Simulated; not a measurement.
# Te4Pb2Cl2, r2SCAN: a self-consistent calculation at fixed positions

Program: an electronic-structure code (development build), plane waves with its own PAW datasets. The cell is a known structure type with other elements put in, at an estimated volume. It was generated, and needn't be a real material.

## Input

Lengths are in Å, energies in eV and positions fractional. Keys for the starting density, mixing and convergence are left out.

```yaml
crystal:
  lattice:
    - [4.216441, 0.0, 0.0]
    - [2.108221, -6.223447, 0.0]
    - [0.0, 0.0, -9.201702]
  atoms:
    - { symbol: Te, position: [0.61077, 0.77846, 0.94839] }
    - { symbol: Te, position: [0.38923, 0.22154, 0.44839] }
    - { symbol: Te, position: [0.38923, 0.22154, 0.05161] }
    - { symbol: Te, position: [0.61077, 0.77846, 0.55161] }
    - { symbol: Pb, position: [0.08659, 0.82682, 0.75] }
    - { symbol: Pb, position: [0.91341, 0.17318, 0.25] }
    - { symbol: Cl, position: [0.8391, 0.3218, 0.75] }
    - { symbol: Cl, position: [0.1609, 0.6782, 0.25] }
kpoints:
  mp_grid: { grid: [5, 3, 2], shift: [0.5, 0.0, 0.0] }
magnetization:
  spin_polarized: false
scf:
  occupations: { method: fermi_dirac }
  lower_state_search: "off"
hamiltonian:
  pseudopotentials: { kind: paw }
  xc: r2scan
basis:
  ecutwfc: 500
```

## Result

- Free energy: -53987.6786 eV per cell, -6748.4598 eV per atom (its zero depends on the PAW datasets)
- Energy extrapolated to zero smearing: -53987.5836 eV per cell
- Valence electrons: 106
- k-points at the start of the run: 16
- Spin: not polarised

Electrons near each atom are the smooth valence density's integral over a sphere (radii in Å: Te 1.40, Pb 1.40, Cl 1.28). The spheres may overlap, only waves up to 11 Å⁻¹ are summed, and the values aren't ionic charges.

| Atom | Electrons |
|---|---|
| Te 1 | 14.10 |
| Te 2 | 14.10 |
| Te 3 | 14.10 |
| Te 4 | 14.10 |
| Pb 5 | 12.10 |
| Pb 6 | 12.10 |
| Cl 7 | 6.13 |
| Cl 8 | 6.13 |

Long-wave Fourier components of the smooth valence density, as its integral over the cell times exp(-iG·r), in electrons:

| h k l | d, Å | Re | Im |
|---|---|---|---|
| 0 1 0 | 6.223 | 15.4 | 0.00 |
| 0 1 1 | 5.155 | -25.3 | 0.00 |
| 0 1 -1 | 5.155 | 25.3 | 0.00 |
| 0 0 2 | 4.601 | 8.17 | 0.00 |
| 1 0 0 | 3.994 | -14.1 | 0.00 |
| 1 1 0 | 3.994 | -14.1 | 0.00 |
| 0 1 2 | 3.700 | 1.70 | 0.00 |
| 0 1 -2 | 3.700 | 1.70 | 0.00 |
| 1 0 1 | 3.663 | -7.23 | 0.00 |
| 1 0 -1 | 3.663 | 7.23 | 0.00 |
| 1 1 1 | 3.663 | 7.24 | 0.00 |
| 1 1 -1 | 3.663 | -7.24 | 0.00 |
| 0 2 0 | 3.112 | -50.1 | 0.00 |
| 1 0 2 | 3.016 | -39.5 | 0.00 |

This state isn't known to be the ground state.
